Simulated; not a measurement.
# Br, r2SCAN: a self-consistent calculation at fixed positions

Program: an electronic-structure code (development build), plane waves with its own PAW datasets. The system is an isolated atom, molecule or cluster in a periodic box.

## Input

Lengths are in Å, energies in eV and positions fractional. Keys for the starting density, mixing and convergence are left out.

```yaml
crystal:
  lattice:
    - [11.629358, 0.0, 0.0]
    - [0.0, 10.02384, 0.0]
    - [0.0, 0.0, 10.748341]
  atoms:
    - { symbol: Br, position: [0.782813, 0.454901, 0.851505] }
kpoints:
  mp_grid: { grid: [1, 1, 1], shift: [0.0, 0.0, 0.0] }
magnetization:
  spin_polarized: false
scf:
  occupations: { method: methfessel_paxton, width: 0.0498 }
  lower_state_search: "off"
hamiltonian:
  pseudopotentials: { kind: paw }
  xc: r2scan
basis:
  ecutwfc: 500
```

## Result

- Free energy: -2791.0308 eV per cell, -2791.0308 eV per atom (its zero depends on the PAW datasets)
- Energy extrapolated to zero smearing: -2791.0254 eV per cell
- Valence electrons: 7
- k-points at the start of the run: 1
- Spin: not polarised

Electrons near each atom are the smooth valence density's integral over a sphere (radii in Å: Br 1.40). The spheres may overlap, only waves up to 11 Å⁻¹ are summed, and the values aren't ionic charges.

| Atom | Electrons |
|---|---|
| Br 1 | 5.72 |

Long-wave Fourier components of the smooth valence density, as its integral over the cell times exp(-iG·r), in electrons:

| h k l | d, Å | Re | Im |
|---|---|---|---|
| 1 0 0 | 11.629 | 1.35 | 6.44 |
| 0 0 1 | 10.748 | 3.87 | 5.23 |
| 0 1 0 | 10.024 | -6.18 | -1.80 |
| 1 0 1 | 7.893 | -4.06 | 4.57 |
| 1 0 -1 | 7.893 | 5.55 | 2.56 |
| 1 1 0 | 7.593 | 0.47 | -6.03 |
| 1 -1 0 | 7.593 | -2.84 | -5.34 |
| 0 1 1 | 7.331 | -2.08 | -5.61 |
| 0 1 -1 | 7.331 | -4.76 | 3.62 |
| 1 1 1 | 6.201 | 4.76 | -2.99 |
| 1 1 -1 | 6.201 | -4.25 | -3.69 |
| 1 -1 1 | 6.201 | 2.41 | -5.08 |
| 1 -1 -1 | 6.201 | -5.56 | -0.83 |
| 2 0 0 | 5.815 | -5.00 | 2.19 |

This state isn't known to be the ground state.
